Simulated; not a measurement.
# CaPt2, PBE: a self-consistent calculation at fixed positions

Program: an electronic-structure code (development build), plane waves with its own PAW datasets. The cell is a known structure type with other elements put in, at an estimated volume. It was generated, and needn't be a real material.

## Input

Lengths are in Å, energies in eV and positions fractional. Keys for the starting density, mixing and convergence are left out.

```yaml
crystal:
  lattice:
    - [1.753492, 3.037132, 0.0]
    - [-1.753492, 3.037132, 0.0]
    - [0.0, -2.024755, 6.633744]
  atoms:
    - { symbol: Ca, position: [0.0, 0.0, 0.0] }
    - { symbol: Pt, position: [0.177, 0.177, 0.531] }
    - { symbol: Pt, position: [0.823, 0.823, 0.469] }
kpoints:
  mp_grid: { grid: [6, 6, 3], shift: [0.5, 0.5, 0.5] }
magnetization:
  spin_polarized: false
scf:
  occupations: { method: fermi_dirac, width: 0.0104 }
  lower_state_search: "off"
hamiltonian:
  pseudopotentials: { kind: paw }
  xc: pbe
basis:
  ecutwfc: 420
```

## Result

- Free energy: -26854.5028 eV per cell, -8951.5009 eV per atom (its zero depends on the PAW datasets)
- Energy extrapolated to zero smearing: -26854.5022 eV per cell
- Valence electrons: 46
- k-points at the start of the run: 33
- Spin: not polarised

Electrons near each atom are the smooth valence density's integral over a sphere (radii in Å: Ca 1.40, Pt 1.40). The spheres may overlap, only waves up to 11 Å⁻¹ are summed, and the values aren't ionic charges.

| Atom | Electrons |
|---|---|
| Ca 1 | 8.38 |
| Pt 2 | 18.81 |
| Pt 3 | 18.81 |

Long-wave Fourier components of the smooth valence density, as its integral over the cell times exp(-iG·r), in electrons:

| h k l | d, Å | Re | Im |
|---|---|---|---|
| 0 0 1 | 6.634 | -23.1 | 0.00 |
| 0 0 2 | 3.317 | 27.6 | 0.00 |
| 0 1 0 | 3.002 | 15.1 | 0.00 |
| 1 1 -1 | 3.002 | 15.2 | 0.00 |
| 1 0 0 | 3.002 | 15.1 | 0.00 |
| 0 1 -1 | 2.905 | -7.39 | 0.00 |
| 1 1 0 | 2.905 | -7.38 | 0.00 |
| 1 0 -1 | 2.905 | -7.39 | 0.00 |
| 0 1 1 | 2.592 | 0.04 | 0.00 |
| 1 1 -2 | 2.592 | 0.04 | 0.00 |
| 1 0 1 | 2.592 | 0.04 | 0.00 |
| 0 1 -2 | 2.414 | 17.3 | 0.00 |
| 1 1 1 | 2.414 | 17.3 | 0.00 |
| 1 0 -2 | 2.414 | 17.3 | 0.00 |

This state isn't known to be the ground state.
